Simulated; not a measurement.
# P11La3, a composed functional: a self-consistent calculation at fixed positions

Program: an electronic-structure code (development build), plane waves with its own PAW datasets. The cell is a known structure type with other elements put in, then strained and with its atoms displaced. It was generated, and needn't be a real material.

## Input

Lengths are in Å, energies in eV and positions fractional. Keys for the starting density, mixing and convergence are left out.

```yaml
crystal:
  lattice:
    - [6.855449, 3.941666, 0.048312]
    - [6.832494, -3.902171, -0.000675]
    - [3.337212, -0.027864, -6.059462]
  atoms:
    - { symbol: P, position: [0.732235, 0.230298, 0.523782] }
    - { symbol: P, position: [0.220272, 0.740647, 0.53431] }
    - { symbol: P, position: [0.405391, 0.935453, 0.263567] }
    - { symbol: P, position: [0.939149, 0.377926, 0.290226] }
    - { symbol: La, position: [0.718928, 0.71157, 0.003976] }
    - { symbol: P, position: [0.196601, 0.169629, 0.051615] }
    - { symbol: P, position: [0.640408, 0.192561, 0.276944] }
    - { symbol: P, position: [0.192243, 0.65057, 0.258237] }
    - { symbol: La, position: [0.414274, 0.422334, 0.796503] }
    - { symbol: La, position: [0.992988, 0.989001, 0.002484] }
    - { symbol: P, position: [0.37426, 0.084908, 0.527952] }
    - { symbol: P, position: [0.07957, 0.385369, 0.518583] }
    - { symbol: P, position: [0.511826, 0.512899, 0.037847] }
    - { symbol: P, position: [0.925461, 0.918337, 0.72159] }
kpoints:
  mp_grid: { grid: [3, 3, 3], shift: [0.0, 0.0, 0.0] }
magnetization:
  spin_polarized: false
scf:
  occupations: { method: fermi_dirac }
  lower_state_search: "off"
hamiltonian:
  pseudopotentials: { kind: paw }
  xc: { exchange: { rpw86: 0.4, b88: 0.6 }, correlation: pbe }
basis:
  ecutwfc: 420
```

## Result

- Free energy: -27253.3825 eV per cell, -1946.6702 eV per atom (its zero depends on the PAW datasets)
- Energy extrapolated to zero smearing: -27253.2085 eV per cell
- Valence electrons: 88
- k-points at the start of the run: 14
- Spin: not polarised

Electrons near each atom are the smooth valence density's integral over a sphere (radii in Å: P 1.39, La 1.40). The spheres may overlap, only waves up to 11 Å⁻¹ are summed, and the values aren't ionic charges.

| Atom | Electrons |
|---|---|
| P 1 | 4.89 |
| P 2 | 4.80 |
| P 3 | 4.70 |
| P 4 | 4.74 |
| La 5 | 8.47 |
| P 6 | 4.68 |
| P 7 | 4.65 |
| P 8 | 4.64 |
| La 9 | 8.53 |
| La 10 | 8.47 |
| P 11 | 4.40 |
| P 12 | 4.46 |
| P 13 | 4.81 |
| P 14 | 5.01 |

Long-wave Fourier components of the smooth valence density, as its integral over the cell times exp(-iG·r), in electrons:

| h k l | d, Å | Re | Im |
|---|---|---|---|
| 1 0 0 | 6.601 | 0.73 | -3.47 |
| 0 1 0 | 6.534 | 0.97 | -2.63 |
| 0 0 1 | 6.071 | 8.44 | -3.48 |
| 1 1 0 | 6.006 | 8.90 | 4.12 |
| 1 1 1 | 5.917 | -8.31 | 2.10 |
| 0 1 1 | 5.207 | 1.06 | 6.04 |
| 1 0 1 | 5.167 | 1.05 | 5.00 |
| 1 0 -1 | 3.993 | -0.61 | 7.06 |
| 0 1 -1 | 3.946 | 0.93 | 9.08 |
| 1 -1 0 | 3.922 | 8.46 | -0.79 |
| 2 1 1 | 3.889 | 7.43 | -5.21 |
| 1 2 1 | 3.878 | 6.67 | -5.38 |
| 2 1 0 | 3.582 | 2.77 | -2.75 |
| 1 2 0 | 3.550 | 1.45 | -2.61 |

This state isn't known to be the ground state.
